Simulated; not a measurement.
# SiLiGa, a composed functional: a self-consistent calculation at fixed positions

Program: an electronic-structure code (development build), plane waves with its own PAW datasets. The cell is strained, with displaced atoms. It was generated, and needn't be a real material.

## Input

Lengths are in Å, energies in eV and positions fractional. Keys for the starting density, mixing and convergence are left out.

```yaml
crystal:
  lattice:
    - [-0.038762, 3.065059, 2.990619]
    - [2.999019, -0.092562, 3.04442]
    - [2.916399, 3.03624, -0.009943]
  atoms:
    - { symbol: Si, position: [0.551744, 0.429113, 0.501919] }
    - { symbol: Li, position: [0.040388, 0.96216, 0.97313] }
    - { symbol: Ga, position: [0.289311, 0.242389, 0.253191] }
kpoints:
  mp_grid: { grid: [5, 5, 5], shift: [0.5, 0.0, 0.5] }
magnetization:
  spin_polarized: false
scf:
  occupations: { method: fermi_dirac, width: 0.0144 }
  lower_state_search: "off"
hamiltonian:
  pseudopotentials: { kind: paw }
  xc: { exchange: rpbe, correlation: lyp }
basis:
  ecutwfc: 420
```

## Result

- Free energy: -4634.2054 eV per cell, -1544.7351 eV per atom (its zero depends on the PAW datasets)
- Energy extrapolated to zero smearing: -4634.2054 eV per cell
- Valence electrons: 20
- k-points at the start of the run: 63
- Spin: not polarised

Electrons near each atom are the smooth valence density's integral over a sphere (radii in Å: Si 1.40, Li 1.40, Ga 1.40). The spheres may overlap, only waves up to 11 Å⁻¹ are summed, and the values aren't ionic charges.

| Atom | Electrons |
|---|---|
| Si 1 | 3.21 |
| Li 2 | 2.73 |
| Ga 3 | 12.18 |

Long-wave Fourier components of the smooth valence density, as the integral over the cell of the density times exp(-iG·r), in electrons:

| h k l | d, Å | Re | Im |
|---|---|---|---|
| 0 1 0 | 3.587 | 0.95 | -10.2 |
| 1 0 0 | 3.504 | -2.02 | -9.55 |
| 0 0 1 | 3.459 | 0.18 | -9.43 |
| 1 1 1 | 3.446 | 2.51 | 9.71 |
| 1 0 1 | 3.095 | -5.94 | 1.91 |
| 1 1 0 | 3.022 | -6.03 | 1.90 |
| 0 1 1 | 2.975 | -6.43 | 0.91 |
| 1 -1 0 | 2.189 | 8.61 | -3.00 |
| 0 1 -1 | 2.184 | 9.09 | 0.68 |
| 2 1 1 | 2.140 | 8.12 | -3.44 |
| 1 2 1 | 2.135 | 8.67 | -0.61 |
| 1 0 -1 | 2.105 | 8.43 | -2.26 |
| 1 1 2 | 2.103 | 8.47 | -1.21 |
| 1 -1 1 | 1.890 | -0.59 | -6.75 |

This state isn't known to be the ground state.
